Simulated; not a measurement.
# Bi2Ag2Eu2, PBE +U: a self-consistent calculation at fixed positions

Program: an electronic-structure code (development build), plane waves with its own PAW datasets. The cell is strained, with displaced atoms. It was generated, and needn't be a real material.

## Input

Lengths are in Å, energies in eV and positions fractional. Keys for the starting density, mixing and convergence are left out.

```yaml
crystal:
  lattice:
    - [4.867363, 0.099377, 0.01874]
    - [-2.347618, 4.229858, -0.008522]
    - [0.031274, 0.001634, 8.310308]
  atoms:
    - { symbol: Bi, position: [0.367418, 0.771087, 0.256714] }
    - { symbol: Bi, position: [0.706783, 0.326586, 0.773582] }
    - { symbol: Ag, position: [0.296539, 0.660941, 0.745826] }
    - { symbol: Ag, position: [0.729987, 0.317596, 0.23064] }
    - { symbol: Eu, position: [0.983891, 0.987183, 0.988842], spin: 7.0 }
    - { symbol: Eu, position: [0.972069, 0.952647, 0.495692], spin: -7.0 }
kpoints:
  mp_grid: { grid: [4, 4, 2], shift: [0.5, 0.5, 0.0] }
magnetization:
  spin_polarized: true
scf:
  occupations: { method: fermi_dirac }
hamiltonian:
  pseudopotentials: { kind: paw }
  xc: pbe
  hubbard:
    projectors: all-electron-ortho-atomic
    sites: [{ species: Eu, l: f, u_eff: 3.73 }]
basis:
  ecutwfc: 420
```

## Result

- Free energy: -57508.8916 eV per cell, -9584.8153 eV per atom (its zero depends on the PAW datasets)
- Energy extrapolated to zero smearing: -57508.8762 eV per cell
- Valence electrons: 102
- k-points at the start of the run: 16
- Spin: collinear
- Total spin moment of the cell: about 0.0 μB

Electrons near each atom are the smooth valence density's integral over a sphere (radii in Å: Bi 1.40, Ag 1.40, Eu 1.40). The spheres may overlap, only waves up to 11 Å⁻¹ are summed, and the values aren't ionic charges. The spin moments are the program's own, from other spheres that don't overlap.

| Atom | Electrons | Spin moment, μB |
|---|---|---|
| Bi 1 | 13.11 | 0.00 |
| Bi 2 | 13.04 | 0.00 |
| Ag 3 | 18.13 | 0.00 |
| Ag 4 | 18.22 | 0.00 |
| Eu 5 | 14.85 | 6.91 |
| Eu 6 | 14.83 | -6.92 |

Long-wave Fourier components of the smooth valence density, as its integral over the cell times exp(-iG·r), in electrons:

| h k l | d, Å | Re | Im |
|---|---|---|---|
| 0 0 1 | 8.310 | 3.12 | 0.64 |
| 1 0 0 | 4.304 | 8.16 | 6.40 |
| 0 1 0 | 4.277 | 6.26 | 4.85 |
| 1 -1 0 | 4.157 | -14.9 | 1.05 |
| 0 0 2 | 4.155 | -26.0 | 1.89 |
| 1 0 1 | 3.833 | 11.4 | 5.18 |
| 1 0 -1 | 3.811 | -11.6 | 0.84 |
| 0 1 1 | 3.803 | -7.83 | -13.2 |
| 0 1 -1 | 3.803 | 6.21 | 0.97 |
| 1 -1 1 | 3.727 | -8.17 | 3.39 |
| 1 -1 -1 | 3.708 | 4.42 | -4.91 |
| 1 0 2 | 3.000 | 32.1 | 2.54 |
| 0 1 2 | 2.981 | 31.9 | 5.49 |
| 0 1 -2 | 2.980 | 34.1 | 0.52 |

This state isn't known to be the ground state.
